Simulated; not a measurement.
# Os4Te8, a composed functional: a self-consistent calculation at fixed positions

Program: an electronic-structure code (development build), plane waves with its own PAW datasets. The cell matches entry 5910143 of the Crystallography Open Database, at 1.014 times its volume per atom.

## Input

Lengths are in Å, energies in eV and positions fractional. Keys for the starting density, mixing and convergence are left out.

```yaml
crystal:
  lattice:
    - [6.39062783, 0.0, 0.0]
    - [0.0, 6.39062783, 0.0]
    - [0.0, 0.0, 6.39062783]
  atoms:
    - { symbol: Os, position: [0.0, 0.0, 0.0] }
    - { symbol: Os, position: [0.5, 0.0, 0.5] }
    - { symbol: Os, position: [0.5, 0.5, 0.0] }
    - { symbol: Os, position: [0.0, 0.5, 0.5] }
    - { symbol: Te, position: [0.384, 0.384, 0.384] }
    - { symbol: Te, position: [0.116, 0.616, 0.884] }
    - { symbol: Te, position: [0.884, 0.116, 0.616] }
    - { symbol: Te, position: [0.616, 0.884, 0.116] }
    - { symbol: Te, position: [0.616, 0.616, 0.616] }
    - { symbol: Te, position: [0.884, 0.384, 0.116] }
    - { symbol: Te, position: [0.116, 0.884, 0.384] }
    - { symbol: Te, position: [0.384, 0.116, 0.884] }
kpoints:
  mp_grid: { grid: [3, 3, 3], shift: [0.0, 0.0, 0.0] }
magnetization:
  spin_polarized: false
scf:
  occupations: { method: tetrahedron }
  lower_state_search: "off"
hamiltonian:
  pseudopotentials: { kind: paw }
  xc: { exchange: rpw86, correlation: lda }
basis:
  ecutwfc: 420
```

## Result

- Free energy: -102915.4495 eV per cell, -8576.2875 eV per atom (its zero depends on the PAW datasets)
- Valence electrons: 192
- k-points at the start of the run: 4
- Spin: not polarised

Electrons near each atom are the smooth valence density's integral over a sphere (radii in Å: Os 1.40, Te 1.40). The spheres may overlap, only waves up to 11 Å⁻¹ are summed, and the values aren't ionic charges.

| Atom | Electrons |
|---|---|
| Os 1 | 15.04 |
| Os 2 | 15.04 |
| Os 3 | 15.04 |
| Os 4 | 15.04 |
| Te 5 | 14.42 |
| Te 6 | 14.42 |
| Te 7 | 14.42 |
| Te 8 | 14.42 |
| Te 9 | 14.42 |
| Te 10 | 14.42 |
| Te 11 | 14.42 |
| Te 12 | 14.42 |

Long-wave Fourier components of the smooth valence density, as its integral over the cell times exp(-iG·r), in electrons:

| h k l | d, Å | Re | Im |
|---|---|---|---|
| 1 1 1 | 3.690 | 7.55 | 0.00 |
| 1 1 -1 | 3.690 | 7.55 | 0.00 |
| 1 -1 1 | 3.690 | 7.55 | 0.00 |
| 1 -1 -1 | 3.690 | 7.55 | 0.00 |
| 0 0 2 | 3.195 | 48.1 | 0.00 |
| 0 2 0 | 3.195 | 48.1 | 0.00 |
| 2 0 0 | 3.195 | 48.1 | 0.00 |
| 0 2 1 | 2.858 | 47.6 | 0.00 |
| 0 2 -1 | 2.858 | -47.6 | 0.00 |
| 1 0 2 | 2.858 | 47.6 | 0.00 |
| 1 0 -2 | 2.858 | -47.6 | 0.00 |
| 2 1 0 | 2.858 | 47.6 | 0.00 |
| 2 -1 0 | 2.858 | -47.6 | 0.00 |
| 1 2 1 | 2.609 | -32.7 | 0.00 |

This state isn't known to be the ground state.
